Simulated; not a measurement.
# Au2InYb, a composed functional: a self-consistent calculation at fixed positions

Program: an electronic-structure code (development build), plane waves with its own PAW datasets. The cell is strained, with displaced atoms. It was generated, and needn't be a real material.

## Input

Lengths are in Å, energies in eV and positions fractional. Keys for the starting density, mixing and convergence are left out.

```yaml
crystal:
  lattice:
    - [-0.094294, 3.465423, 3.374082]
    - [3.370533, -0.038864, 3.318653]
    - [3.376597, 3.416058, -0.044928]
  atoms:
    - { symbol: Au, position: [0.217944, 0.25103, 0.314146] }
    - { symbol: Au, position: [0.72993, 0.751793, 0.761525] }
    - { symbol: In, position: [0.971935, 0.006235, 0.015997] }
    - { symbol: Yb, position: [0.455168, 0.434503, 0.60537] }
kpoints:
  mp_grid: { grid: [5, 5, 5], shift: [0.5, 0.5, 0.0] }
magnetization:
  spin_polarized: false
scf:
  occupations: { method: fermi_dirac }
  lower_state_search: "off"
hamiltonian:
  pseudopotentials: { kind: paw }
  xc: { exchange: { rpw86: 0.14, slater: 0.86 }, correlation: lda }
basis:
  ecutwfc: 420
```

## Result

- Free energy: -44966.0312 eV per cell, -11241.5078 eV per atom (its zero depends on the PAW datasets)
- Energy extrapolated to zero smearing: -44965.9612 eV per cell
- Valence electrons: 75
- k-points at the start of the run: 63
- Spin: not polarised

Electrons near each atom are the smooth valence density's integral over a sphere (radii in Å: Au 1.40, In 1.40, Yb 1.40). The spheres may overlap, only waves up to 11 Å⁻¹ are summed, and the values aren't ionic charges.

| Atom | Electrons |
|---|---|
| Au 1 | 17.95 |
| Au 2 | 17.95 |
| In 3 | 11.56 |
| Yb 4 | 22.24 |

Long-wave Fourier components of the smooth valence density, as its integral over the cell times exp(-iG·r), in electrons:

| h k l | d, Å | Re | Im |
|---|---|---|---|
| 1 0 0 | 4.021 | -7.98 | -3.48 |
| 0 0 1 | 3.946 | -10.2 | 11.8 |
| 0 1 0 | 3.933 | -7.95 | -7.92 |
| 1 1 1 | 3.876 | -6.05 | -0.55 |
| 1 0 1 | 3.459 | -1.04 | -4.05 |
| 0 1 1 | 3.419 | 0.51 | 0.73 |
| 1 1 0 | 3.368 | -3.73 | 8.41 |
| 1 -1 0 | 2.463 | 39.0 | 2.74 |
| 1 0 -1 | 2.435 | 31.1 | 20.4 |
| 2 1 1 | 2.416 | 37.8 | 7.11 |
| 0 1 -1 | 2.410 | 30.5 | 16.9 |
| 1 1 2 | 2.401 | 34.1 | -14.2 |
| 1 2 1 | 2.365 | 36.3 | 4.27 |
| 2 0 1 | 2.101 | -6.13 | 2.64 |

This state isn't known to be the ground state.
